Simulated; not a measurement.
# Zr2I6, PBE: a self-consistent calculation at fixed positions

Program: an electronic-structure code (development build), plane waves with its own PAW datasets. The cell is strained, with displaced atoms. It was generated, and needn't be a real material.

## Input

Lengths are in Å, energies in eV and positions fractional. Keys for the starting density, mixing and convergence are left out.

```yaml
crystal:
  lattice:
    - [3.612621, 6.261527, 0.006201]
    - [-3.610387, 6.260237, -0.008748]
    - [0.013691, -0.001347, 6.628273]
  atoms:
    - { symbol: Zr, position: [0.015459, 0.993611, 0.003767] }
    - { symbol: Zr, position: [0.021504, 0.987161, 0.479918] }
    - { symbol: I, position: [0.343368, 0.679335, 0.22114] }
    - { symbol: I, position: [0.310365, 0.004632, 0.779812] }
    - { symbol: I, position: [0.038768, 0.261424, 0.261501] }
    - { symbol: I, position: [0.676286, 0.338753, 0.767799] }
    - { symbol: I, position: [0.674071, 0.971066, 0.209565] }
    - { symbol: I, position: [0.004406, 0.688452, 0.744953] }
kpoints:
  mp_grid: { grid: [3, 3, 3], shift: [0.0, 0.0, 0.0] }
magnetization:
  spin_polarized: false
scf:
  occupations: { method: fermi_dirac, width: 0.0828 }
  lower_state_search: "off"
hamiltonian:
  pseudopotentials: { kind: paw }
  xc: pbe
basis:
  ecutwfc: 420
```

## Result

- Free energy: -53451.0761 eV per cell, -6681.3845 eV per atom (its zero depends on the PAW datasets)
- Energy extrapolated to zero smearing: -53451.0572 eV per cell
- Valence electrons: 126
- k-points at the start of the run: 14
- Spin: not polarised

Electrons near each atom are the smooth valence density's integral over a sphere (radii in Å: Zr 1.40, I 1.40). The spheres may overlap, only waves up to 11 Å⁻¹ are summed, and the values aren't ionic charges.

| Atom | Electrons |
|---|---|
| Zr 1 | 10.23 |
| Zr 2 | 10.09 |
| I 3 | 15.19 |
| I 4 | 15.21 |
| I 5 | 15.33 |
| I 6 | 15.12 |
| I 7 | 15.12 |
| I 8 | 15.18 |

Long-wave Fourier components of the smooth valence density, as the integral over the cell of the density times exp(-iG·r), in electrons:

| h k l | d, Å | Re | Im |
|---|---|---|---|
| 0 0 1 | 6.628 | 9.50 | -1.04 |
| 1 1 0 | 6.261 | 24.4 | -6.62 |
| 1 0 0 | 6.258 | 21.6 | -5.88 |
| 0 1 0 | 6.256 | 28.2 | 3.20 |
| 0 1 -1 | 4.558 | 3.96 | 8.04 |
| 1 0 1 | 4.558 | -7.75 | 2.10 |
| 1 1 -1 | 4.552 | 4.90 | -0.68 |
| 1 1 1 | 4.551 | -2.13 | 1.45 |
| 1 0 -1 | 4.543 | -3.44 | -0.99 |
| 0 1 1 | 4.541 | 4.63 | -4.71 |
| 2 1 0 | 3.615 | -20.9 | -1.64 |
| 1 2 0 | 3.613 | -29.1 | -4.46 |
| 1 -1 0 | 3.611 | -8.04 | -1.54 |
| 0 0 2 | 3.314 | -49.9 | -0.56 |

This state isn't known to be the ground state.
